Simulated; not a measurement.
# Rh4F8Tl2, r2SCAN: a self-consistent calculation at fixed positions

Program: an electronic-structure code (development build), plane waves with its own PAW datasets. The cell is a known structure type with other elements put in, then strained and with its atoms displaced. It was generated, and needn't be a real material.

## Input

Lengths are in Å, energies in eV and positions fractional. Keys for the starting density, mixing and convergence are left out.

```yaml
crystal:
  lattice:
    - [0.028197, 4.604095, 4.519388]
    - [4.72559, -0.0668, 4.614385]
    - [4.625515, 4.599016, 0.033275]
  atoms:
    - { symbol: Rh, position: [0.609335, 0.621991, 0.655931] }
    - { symbol: Rh, position: [0.118366, 0.616087, 0.63555] }
    - { symbol: Rh, position: [0.625745, 0.619636, 0.136428] }
    - { symbol: Rh, position: [0.624759, 0.135266, 0.613642] }
    - { symbol: F, position: [0.353979, 0.394787, 0.384218] }
    - { symbol: F, position: [0.397558, 0.870146, 0.863433] }
    - { symbol: F, position: [0.370764, 0.36974, 0.852876] }
    - { symbol: F, position: [0.852546, 0.386132, 0.876581] }
    - { symbol: F, position: [0.829097, 0.386958, 0.409076] }
    - { symbol: F, position: [0.874299, 0.871981, 0.86583] }
    - { symbol: F, position: [0.381257, 0.83035, 0.408159] }
    - { symbol: F, position: [0.881936, 0.874942, 0.378361] }
    - { symbol: Tl, position: [0.003669, 0.013413, 0.985783] }
    - { symbol: Tl, position: [0.254226, 0.259589, 0.239116] }
kpoints:
  mp_grid: { grid: [4, 4, 4], shift: [0.5, 0.0, 0.5] }
magnetization:
  spin_polarized: false
scf:
  occupations: { method: fermi_dirac, width: 0.0129 }
  lower_state_search: "off"
hamiltonian:
  pseudopotentials: { kind: paw }
  xc: r2scan
basis:
  ecutwfc: 500
```

## Result

- Free energy: -55040.8544 eV per cell, -3931.4896 eV per atom (its zero depends on the PAW datasets)
- Energy extrapolated to zero smearing: -55040.8460 eV per cell
- Valence electrons: 150
- k-points at the start of the run: 32
- Spin: not polarised

Electrons near each atom are the smooth valence density's integral over a sphere (radii in Å: Rh 1.40, F 0.96, Tl 1.40). The spheres may overlap, only waves up to 11 Å⁻¹ are summed, and the values aren't ionic charges.

| Atom | Electrons |
|---|---|
| Rh 1 | 15.98 |
| Rh 2 | 15.94 |
| Rh 3 | 15.91 |
| Rh 4 | 15.94 |
| F 5 | 6.77 |
| F 6 | 6.76 |
| F 7 | 6.78 |
| F 8 | 6.77 |
| F 9 | 6.74 |
| F 10 | 6.74 |
| F 11 | 6.72 |
| F 12 | 6.74 |
| Tl 13 | 11.61 |
| Tl 14 | 11.49 |

Long-wave Fourier components of the smooth valence density, as its integral over the cell times exp(-iG·r), in electrons:

| h k l | d, Å | Re | Im |
|---|---|---|---|
| 0 1 0 | 5.429 | -15.2 | 9.97 |
| 1 1 1 | 5.326 | -11.0 | -13.0 |
| 1 0 0 | 5.281 | -12.9 | 11.0 |
| 0 0 1 | 5.276 | -11.4 | 15.5 |
| 0 1 1 | 4.660 | 0.56 | -0.12 |
| 1 0 1 | 4.634 | 1.56 | 0.17 |
| 1 1 0 | 4.549 | 3.75 | 0.19 |
| 1 -1 0 | 3.311 | 16.0 | 1.20 |
| 1 2 1 | 3.301 | 15.3 | 0.07 |
| 0 1 -1 | 3.268 | 15.3 | 0.03 |
| 1 1 2 | 3.261 | 15.4 | 2.54 |
| 2 1 1 | 3.225 | 15.0 | -1.91 |
| 1 0 -1 | 3.211 | 14.9 | 0.75 |
| 0 2 1 | 2.840 | 19.7 | 17.4 |

This state isn't known to be the ground state.
